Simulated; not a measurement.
# H4Ti2Fe2, PBEsol with spin-orbit coupling: a self-consistent calculation at fixed positions

Program: an electronic-structure code (development build), plane waves with its own PAW datasets. The cell is strained, with displaced atoms. It was generated, and needn't be a real material.

## Input

Lengths are in Å, energies in eV and positions fractional. Keys for the starting density, mixing and convergence are left out.

```yaml
crystal:
  lattice:
    - [4.838235, 0.053789, -0.047241]
    - [-0.53918, 4.598806, 0.014356]
    - [-0.028447, 0.005213, 2.859994]
  atoms:
    - { symbol: H, position: [0.007349, 0.011981, 0.995627] }
    - { symbol: Ti, position: [0.258466, 0.227945, 0.508031], spin: 1, spin_axis: [-0.86845, 0.42731, -0.25141] }
    - { symbol: Ti, position: [0.728336, 0.772565, 0.507863], spin: 1, spin_axis: [-0.86845, 0.42731, -0.25141] }
    - { symbol: H, position: [0.503713, 0.998072, 0.033674] }
    - { symbol: H, position: [0.014558, 0.50859, 0.495823] }
    - { symbol: H, position: [0.513264, 0.503035, 0.014628] }
    - { symbol: Fe, position: [0.213056, 0.738765, 0.010841], spin: 4, spin_axis: [-0.86845, 0.42731, -0.25141] }
    - { symbol: Fe, position: [0.797537, 0.251264, 0.008212], spin: 4, spin_axis: [-0.86845, 0.42731, -0.25141] }
kpoints:
  mp_grid: { grid: [4, 4, 6], shift: [0.5, 0.0, 0.0] }
magnetization:
  noncollinear: true
  spin_orbit: true
scf:
  occupations: { method: fermi_dirac }
hamiltonian:
  pseudopotentials: { kind: paw_fr }
  xc: pbesol
total_charge: 1
basis:
  ecutwfc: 420
```

## Result

- Free energy: -13925.7237 eV per cell, -1740.7155 eV per atom (its zero depends on the PAW datasets)
- Energy extrapolated to zero smearing: -13925.6470 eV per cell
- Valence electrons: 59
- k-points at the start of the run: 96
- Spin: spinor wavefunctions
- Total spin moment of the cell: about (0.1, 0.1, 0.0) μB

Electrons near each atom are the smooth valence density's integral over a sphere (radii in Å: H 0.66, Ti 1.40, Fe 1.40). The spheres may overlap, only waves up to 11 Å⁻¹ are summed, and the values aren't ionic charges. The spin moments are the program's own, under a smooth weight round each atom that overlaps its neighbours', so an atom can show some of a neighbour's spin and they needn't add up to the total.

| Atom | Electrons | Spin moment (x, y, z), μB |
|---|---|---|
| H 1 | 0.75 | -0.03, -0.04, 0.00 |
| Ti 2 | 10.95 | -0.04, -0.07, 0.00 |
| Ti 3 | 10.90 | 0.01, 0.01, 0.00 |
| H 4 | 0.69 | 0.00, 0.01, 0.00 |
| H 5 | 0.66 | 0.02, 0.04, 0.00 |
| H 6 | 0.65 | 0.00, 0.00, 0.00 |
| Fe 7 | 15.86 | 0.87, 1.30, -0.03 |
| Fe 8 | 15.92 | -0.75, -1.12, 0.02 |

Long-wave Fourier components of the smooth valence density, as its integral over the cell times exp(-iG·r), in electrons:

| h k l | d, Å | Re | Im |
|---|---|---|---|
| 1 0 0 | 4.811 | 5.50 | -0.34 |
| 0 1 0 | 4.604 | 1.59 | -0.04 |
| 1 -1 0 | 3.517 | -8.33 | 2.32 |
| 1 1 0 | 3.164 | 7.41 | -0.71 |
| 0 0 1 | 2.860 | 9.43 | -0.83 |
| 1 0 -1 | 2.479 | 5.53 | 0.17 |
| 1 0 1 | 2.438 | 5.15 | -0.22 |
| 0 1 1 | 2.434 | -1.23 | 0.02 |
| 0 1 -1 | 2.425 | -1.57 | -0.18 |
| 2 0 0 | 2.405 | -26.5 | -0.10 |
| 0 2 0 | 2.302 | -27.7 | -1.30 |
| 1 -1 -1 | 2.237 | -27.6 | -0.99 |
| 2 -1 0 | 2.231 | -12.1 | 0.67 |
| 1 -1 1 | 2.200 | -27.1 | 2.36 |

This state isn't known to be the ground state.
